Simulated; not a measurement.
# P2ZrH2O6, r2SCAN: a self-consistent calculation at fixed positions

Program: an electronic-structure code (development build), plane waves with its own PAW datasets. The cell is strained, with displaced atoms. It was generated, and needn't be a real material.

## Input

Lengths are in Å, energies in eV and positions fractional. Keys for the starting density, mixing and convergence are left out.

```yaml
crystal:
  lattice:
    - [5.304267, -0.0002, -0.01246]
    - [-2.652306, 4.595375, -0.003612]
    - [-0.01283, -0.011702, 5.396671]
  atoms:
    - { symbol: P, position: [0.33968, 0.666492, 0.304938] }
    - { symbol: P, position: [0.674101, 0.326864, 0.698522] }
    - { symbol: Zr, position: [0.000596, 0.993466, 0.006363] }
    - { symbol: H, position: [0.337606, 0.660313, 0.542168] }
    - { symbol: H, position: [0.656907, 0.335756, 0.452757] }
    - { symbol: O, position: [0.191931, 0.818123, 0.212479] }
    - { symbol: O, position: [0.180348, 0.359468, 0.209653] }
    - { symbol: O, position: [0.648996, 0.827095, 0.211495] }
    - { symbol: O, position: [0.822867, 0.185294, 0.784924] }
    - { symbol: O, position: [0.813376, 0.629614, 0.795939] }
    - { symbol: O, position: [0.35436, 0.171905, 0.796103] }
kpoints:
  mp_grid: { grid: [4, 4, 4], shift: [0.5, 0.5, 0.0] }
magnetization:
  spin_polarized: false
scf:
  occupations: { method: fermi_dirac }
  lower_state_search: "off"
hamiltonian:
  pseudopotentials: { kind: paw }
  xc: r2scan
basis:
  ecutwfc: 500
```

## Result

- Free energy: -9165.3428 eV per cell, -833.2130 eV per atom (its zero depends on the PAW datasets)
- Energy extrapolated to zero smearing: -9165.3428 eV per cell
- Valence electrons: 60
- k-points at the start of the run: 32
- Spin: not polarised

Electrons near each atom are the smooth valence density's integral over a sphere (radii in Å: P 1.39, Zr 1.40, H 0.66, O 0.95). The spheres may overlap, only waves up to 11 Å⁻¹ are summed, and the values aren't ionic charges.

| Atom | Electrons |
|---|---|
| P 1 | 9.53 |
| P 2 | 9.60 |
| Zr 3 | 10.64 |
| H 4 | 0.89 |
| H 5 | 0.84 |
| O 6 | 6.08 |
| O 7 | 6.04 |
| O 8 | 6.04 |
| O 9 | 6.12 |
| O 10 | 6.05 |
| O 11 | 5.97 |

Long-wave Fourier components of the smooth valence density, as the integral over the cell of the density times exp(-iG·r), in electrons:

| h k l | d, Å | Re | Im |
|---|---|---|---|
| 0 0 1 | 5.397 | 13.6 | -0.44 |
| 0 1 0 | 4.595 | 6.91 | -0.02 |
| 1 -1 0 | 4.594 | 6.36 | -0.09 |
| 1 0 0 | 4.594 | 6.72 | 0.01 |
| 1 0 -1 | 3.509 | 21.5 | -0.17 |
| 0 1 -1 | 3.506 | -4.61 | 0.70 |
| 1 -1 -1 | 3.502 | -4.36 | -0.28 |
| 1 -1 1 | 3.495 | 21.8 | -1.30 |
| 0 1 1 | 3.491 | 21.5 | -0.32 |
| 1 0 1 | 3.487 | -4.31 | -0.05 |
| 0 0 2 | 2.698 | -17.5 | 0.14 |
| 1 -2 0 | 2.653 | 0.93 | -0.20 |
| 1 1 0 | 2.653 | 0.70 | -0.68 |
| 2 -1 0 | 2.652 | 0.82 | 0.40 |

This state isn't known to be the ground state.
